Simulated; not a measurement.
# Sc4Pt6Ge4, PBEsol: a self-consistent calculation at fixed positions

Program: an electronic-structure code (development build), plane waves with its own PAW datasets. The cell is a known structure type with other elements put in, at an estimated volume. It was generated, and needn't be a real material.

## Input

Lengths are in Å, energies in eV and positions fractional. Keys for the starting density, mixing and convergence are left out.

```yaml
crystal:
  lattice:
    - [6.343579, 0.0, 0.0]
    - [0.0, 8.673161, 0.0]
    - [0.0, 0.0, 4.029084]
  atoms:
    - { symbol: Sc, position: [0.391, 0.16984, 0.0] }
    - { symbol: Sc, position: [0.609, 0.83016, 0.0] }
    - { symbol: Sc, position: [0.891, 0.33016, 0.0] }
    - { symbol: Sc, position: [0.109, 0.66984, 0.0] }
    - { symbol: Pt, position: [0.19141, 0.41333, 0.5] }
    - { symbol: Pt, position: [0.80859, 0.58667, 0.5] }
    - { symbol: Pt, position: [0.69141, 0.08667, 0.5] }
    - { symbol: Pt, position: [0.30859, 0.91333, 0.5] }
    - { symbol: Pt, position: [0.0, 0.0, 0.0] }
    - { symbol: Pt, position: [0.5, 0.5, 0.0] }
    - { symbol: Ge, position: [0.0753, 0.1501, 0.5] }
    - { symbol: Ge, position: [0.9247, 0.8499, 0.5] }
    - { symbol: Ge, position: [0.5753, 0.3499, 0.5] }
    - { symbol: Ge, position: [0.4247, 0.6501, 0.5] }
kpoints:
  mp_grid: { grid: [3, 2, 5], shift: [0.5, 0.5, 0.0] }
magnetization:
  spin_polarized: false
scf:
  occupations: { method: fermi_dirac }
  lower_state_search: "off"
hamiltonian:
  pseudopotentials: { kind: paw }
  xc: pbesol
basis:
  ecutwfc: 420
```

## Result

- Free energy: -99776.8254 eV per cell, -7126.9161 eV per atom (its zero depends on the PAW datasets)
- Energy extrapolated to zero smearing: -99776.7741 eV per cell
- Valence electrons: 208
- k-points at the start of the run: 6
- Spin: not polarised

Electrons near each atom are the smooth valence density's integral over a sphere (radii in Å: Sc 1.40, Pt 1.40, Ge 1.40). The spheres may overlap, only waves up to 11 Å⁻¹ are summed, and the values aren't ionic charges.

| Atom | Electrons |
|---|---|
| Sc 1 | 9.60 |
| Sc 2 | 9.60 |
| Sc 3 | 9.60 |
| Sc 4 | 9.60 |
| Pt 5 | 17.21 |
| Pt 6 | 17.21 |
| Pt 7 | 17.21 |
| Pt 8 | 17.21 |
| Pt 9 | 17.35 |
| Pt 10 | 17.35 |
| Ge 11 | 13.74 |
| Ge 12 | 13.74 |
| Ge 13 | 13.74 |
| Ge 14 | 13.74 |

Long-wave Fourier components of the smooth valence density, as its integral over the cell times exp(-iG·r), in electrons:

| h k l | d, Å | Re | Im |
|---|---|---|---|
| 1 1 0 | 5.120 | 23.4 | 0.00 |
| 1 -1 0 | 5.120 | 23.4 | 0.00 |
| 0 2 0 | 4.337 | 22.2 | 0.00 |
| 0 0 1 | 4.029 | -40.2 | 0.00 |
| 1 2 0 | 3.580 | 7.60 | 0.00 |
| 1 -2 0 | 3.580 | -7.60 | 0.00 |
| 2 0 0 | 3.172 | 17.6 | 0.00 |
| 1 1 1 | 3.166 | 6.23 | 0.00 |
| 1 1 -1 | 3.166 | 6.23 | 0.00 |
| 1 -1 1 | 3.166 | 6.23 | 0.00 |
| 1 -1 -1 | 3.166 | 6.23 | 0.00 |
| 2 1 0 | 2.979 | -18.9 | 0.00 |
| 2 -1 0 | 2.979 | 18.9 | 0.00 |
| 0 2 1 | 2.952 | 0.33 | 0.00 |

This state isn't known to be the ground state.
